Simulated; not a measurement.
# RePb6K2, PBE: a self-consistent calculation at fixed positions

Program: an electronic-structure code (development build), plane waves with its own PAW datasets. The cell is a known structure type with other elements put in, then strained and with its atoms displaced. It was generated, and needn't be a real material.

## Input

Lengths are in Å, energies in eV and positions fractional. Keys for the starting density, mixing and convergence are left out.

```yaml
crystal:
  lattice:
    - [3.80047, 6.415119, -0.193963]
    - [-3.540033, 6.264755, -0.136079]
    - [-0.045104, -0.148481, 5.598736]
  atoms:
    - { symbol: Re, position: [0.992958, 0.007292, 0.997907] }
    - { symbol: Pb, position: [0.327462, 0.83059, 0.251081] }
    - { symbol: Pb, position: [0.850495, 0.322096, 0.214819] }
    - { symbol: Pb, position: [0.844072, 0.840971, 0.228151] }
    - { symbol: Pb, position: [0.15468, 0.16791, 0.729585] }
    - { symbol: Pb, position: [0.166573, 0.665753, 0.778705] }
    - { symbol: Pb, position: [0.662434, 0.17301, 0.76873] }
    - { symbol: K, position: [0.335612, 0.337982, 0.316264] }
    - { symbol: K, position: [0.670132, 0.673669, 0.727559] }
kpoints:
  mp_grid: { grid: [3, 3, 3], shift: [0.0, 0.5, 0.0] }
magnetization:
  spin_polarized: false
scf:
  occupations: { method: fermi_dirac }
  lower_state_search: "off"
hamiltonian:
  pseudopotentials: { kind: paw }
  xc: pbe
basis:
  ecutwfc: 420
```

## Result

- Free energy: -85375.9405 eV per cell, -9486.2156 eV per atom (its zero depends on the PAW datasets)
- Energy extrapolated to zero smearing: -85375.8352 eV per cell
- Valence electrons: 117
- k-points at the start of the run: 14
- Spin: not polarised

Electrons near each atom are the smooth valence density's integral over a sphere (radii in Å: Re 1.40, Pb 1.40, K 1.40). The spheres may overlap, only waves up to 11 Å⁻¹ are summed, and the values aren't ionic charges.

| Atom | Electrons |
|---|---|
| Re 1 | 14.61 |
| Pb 2 | 12.15 |
| Pb 3 | 12.35 |
| Pb 4 | 12.22 |
| Pb 5 | 12.11 |
| Pb 6 | 12.21 |
| Pb 7 | 12.22 |
| K 8 | 7.91 |
| K 9 | 7.89 |

Long-wave Fourier components of the smooth valence density, as its integral over the cell times exp(-iG·r), in electrons:

| h k l | d, Å | Re | Im |
|---|---|---|---|
| 1 0 0 | 6.461 | 20.1 | -0.32 |
| 1 1 0 | 6.329 | 19.4 | 0.72 |
| 0 1 0 | 6.238 | 17.8 | -1.21 |
| 0 0 1 | 5.593 | 14.3 | 0.76 |
| 1 0 -1 | 4.313 | 9.69 | 6.61 |
| 1 1 -1 | 4.304 | 21.1 | 2.69 |
| 0 1 -1 | 4.192 | 5.02 | 2.71 |
| 1 0 1 | 4.149 | 19.2 | 4.13 |
| 0 1 1 | 4.137 | 18.0 | 0.52 |
| 1 1 1 | 4.087 | 9.46 | 0.30 |
| 2 1 0 | 3.723 | 4.08 | -2.27 |
| 1 -1 0 | 3.668 | 4.05 | 2.57 |
| 1 2 0 | 3.595 | 3.97 | -0.85 |
| 2 0 0 | 3.231 | -17.0 | 1.19 |

This state isn't known to be the ground state.
